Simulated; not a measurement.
# Cd5Ce5, a composed functional: a self-consistent calculation at fixed positions

Program: an electronic-structure code (development build), plane waves with its own PAW datasets. The cell is a slab in vacuum. It was generated, and needn't be a real material.

## Input

Lengths are in Å, energies in eV and positions fractional. Keys for the starting density, mixing and convergence are left out.

```yaml
crystal:
  lattice:
    - [3.862393, 0.0, 0.0]
    - [-0.027545, 3.879539, 0.0]
    - [0.0, 0.0, 28.340689]
  atoms:
    - { symbol: Cd, position: [0.072379, 0.047021, 0.10083] }
    - { symbol: Cd, position: [0.955819, 0.044753, 0.237749] }
    - { symbol: Cd, position: [0.941129, 0.058604, 0.392443] }
    - { symbol: Cd, position: [0.038489, 0.002376, 0.532516] }
    - { symbol: Cd, position: [0.927389, 0.001031, 0.652386] }
    - { symbol: Ce, position: [0.592719, 0.441073, 0.035177] }
    - { symbol: Ce, position: [0.613692, 0.560991, 0.168422] }
    - { symbol: Ce, position: [0.397474, 0.548682, 0.304455] }
    - { symbol: Ce, position: [0.639066, 0.52682, 0.455213] }
    - { symbol: Ce, position: [0.469895, 0.520713, 0.593535] }
kpoints:
  mp_grid: { grid: [5, 5, 1], shift: [0.0, 0.0, 0.0] }
magnetization:
  spin_polarized: false
scf:
  occupations: { method: fermi_dirac }
  lower_state_search: "off"
hamiltonian:
  pseudopotentials: { kind: paw }
  xc: { exchange: { rpw86: 0.69, rpbe: 0.31 }, correlation: vwn5 }
basis:
  ecutwfc: 420
```

## Result

- Free energy: -75148.4965 eV per cell, -7514.8497 eV per atom (its zero depends on the PAW datasets)
- Energy extrapolated to zero smearing: -75147.7022 eV per cell
- Valence electrons: 160
- k-points at the start of the run: 13
- Spin: not polarised

Electrons near each atom are the smooth valence density's integral over a sphere (radii in Å: Cd 1.40, Ce 1.40). The spheres may overlap, only waves up to 11 Å⁻¹ are summed, and the values aren't ionic charges.

| Atom | Electrons |
|---|---|
| Cd 1 | 18.91 |
| Cd 2 | 18.92 |
| Cd 3 | 18.90 |
| Cd 4 | 18.89 |
| Cd 5 | 18.78 |
| Ce 6 | 9.35 |
| Ce 7 | 9.37 |
| Ce 8 | 9.32 |
| Ce 9 | 9.40 |
| Ce 10 | 9.41 |

Long-wave Fourier components of the smooth valence density, as its integral over the cell times exp(-iG·r), in electrons:

| h k l | d, Å | Re | Im |
|---|---|---|---|
| 0 0 1 | 28.341 | -36.8 | -44.6 |
| 0 0 2 | 14.170 | 11.7 | -40.7 |
| 0 0 3 | 9.447 | 2.40 | 1.16 |
| 0 0 4 | 7.085 | -14.9 | -5.55 |
| 0 0 5 | 5.668 | 2.83 | -20.7 |
| 0 0 6 | 4.723 | -13.6 | -8.35 |
| 0 0 7 | 4.049 | -15.3 | 37.1 |
| 0 1 0 | 3.880 | 44.7 | -10.8 |
| 1 0 0 | 3.862 | 46.8 | 13.8 |
| 0 1 1 | 3.844 | -24.7 | -9.23 |
| 0 1 -1 | 3.844 | -10.4 | 3.67 |
| 1 0 1 | 3.827 | -16.5 | -16.8 |
| 1 0 -1 | 3.827 | -20.1 | 3.13 |
| 0 1 2 | 3.742 | -2.93 | -18.7 |

This state isn't known to be the ground state.
